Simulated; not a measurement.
# Sb4Ce4B4, r2SCAN: a self-consistent calculation at fixed positions

Program: an electronic-structure code (development build), plane waves with its own PAW datasets. The cell is a known structure type with other elements put in, at an estimated volume. It was generated, and needn't be a real material.

## Input

Lengths are in Å, energies in eV and positions fractional. Keys for the starting density, mixing and convergence are left out.

```yaml
crystal:
  lattice:
    - [16.869825, 0.0, 0.0]
    - [0.0, 3.855879, 0.0]
    - [0.0, 0.0, 3.868283]
  atoms:
    - { symbol: Sb, position: [0.50068, 0.75, 0.2341] }
    - { symbol: Sb, position: [0.99932, 0.25, 0.7341] }
    - { symbol: Sb, position: [0.00068, 0.75, 0.2659] }
    - { symbol: Sb, position: [0.49932, 0.25, 0.7659] }
    - { symbol: Ce, position: [0.36143, 0.25, 0.2639] }
    - { symbol: Ce, position: [0.13857, 0.75, 0.7639] }
    - { symbol: Ce, position: [0.86143, 0.25, 0.2361] }
    - { symbol: Ce, position: [0.63857, 0.75, 0.7361] }
    - { symbol: B, position: [0.18658, 0.25, 0.2639] }
    - { symbol: B, position: [0.31342, 0.75, 0.7639] }
    - { symbol: B, position: [0.68658, 0.25, 0.2361] }
    - { symbol: B, position: [0.81342, 0.75, 0.7361] }
kpoints:
  mp_grid: { grid: [1, 5, 5], shift: [0.0, 0.5, 0.5] }
magnetization:
  spin_polarized: false
scf:
  occupations: { method: fermi_dirac }
  lower_state_search: standard
hamiltonian:
  pseudopotentials: { kind: paw }
  xc: r2scan
basis:
  ecutwfc: 500
```

## Result

- Free energy: -52974.2998 eV per cell, -4414.5250 eV per atom (its zero depends on the PAW datasets)
- Energy extrapolated to zero smearing: -52973.9687 eV per cell
- Valence electrons: 120
- k-points at the start of the run: 9
- Spin: not polarised

Electrons near each atom are the smooth valence density's integral over a sphere (radii in Å: Sb 1.40, Ce 1.40, B 1.15). The spheres may overlap, only waves up to 11 Å⁻¹ are summed, and the values aren't ionic charges.

| Atom | Electrons |
|---|---|
| Sb 1 | 13.59 |
| Sb 2 | 13.59 |
| Sb 3 | 13.59 |
| Sb 4 | 13.59 |
| Ce 5 | 9.41 |
| Ce 6 | 9.41 |
| Ce 7 | 9.41 |
| Ce 8 | 9.41 |
| B 9 | 2.26 |
| B 10 | 2.26 |
| B 11 | 2.26 |
| B 12 | 2.26 |

Long-wave Fourier components of the smooth valence density, as its integral over the cell times exp(-iG·r), in electrons:

| h k l | d, Å | Re | Im |
|---|---|---|---|
| 2 0 0 | 8.435 | 40.5 | 0.00 |
| 4 0 0 | 4.218 | 17.5 | 0.00 |
| 1 0 1 | 3.770 | -3.01 | 0.00 |
| 1 0 -1 | 3.770 | -3.01 | 0.00 |
| 2 0 1 | 3.516 | 17.5 | 0.00 |
| 2 0 -1 | 3.516 | -17.5 | 0.00 |
| 2 1 0 | 3.507 | 18.2 | 0.00 |
| 2 -1 0 | 3.507 | -18.2 | 0.00 |
| 3 0 1 | 3.187 | -4.73 | 0.00 |
| 3 0 -1 | 3.187 | -4.73 | 0.00 |
| 4 0 1 | 2.851 | -1.07 | 0.00 |
| 4 0 -1 | 2.851 | 1.07 | 0.00 |
| 4 1 0 | 2.846 | 0.09 | 0.00 |
| 4 -1 0 | 2.846 | -0.09 | 0.00 |

This state isn't known to be the ground state.
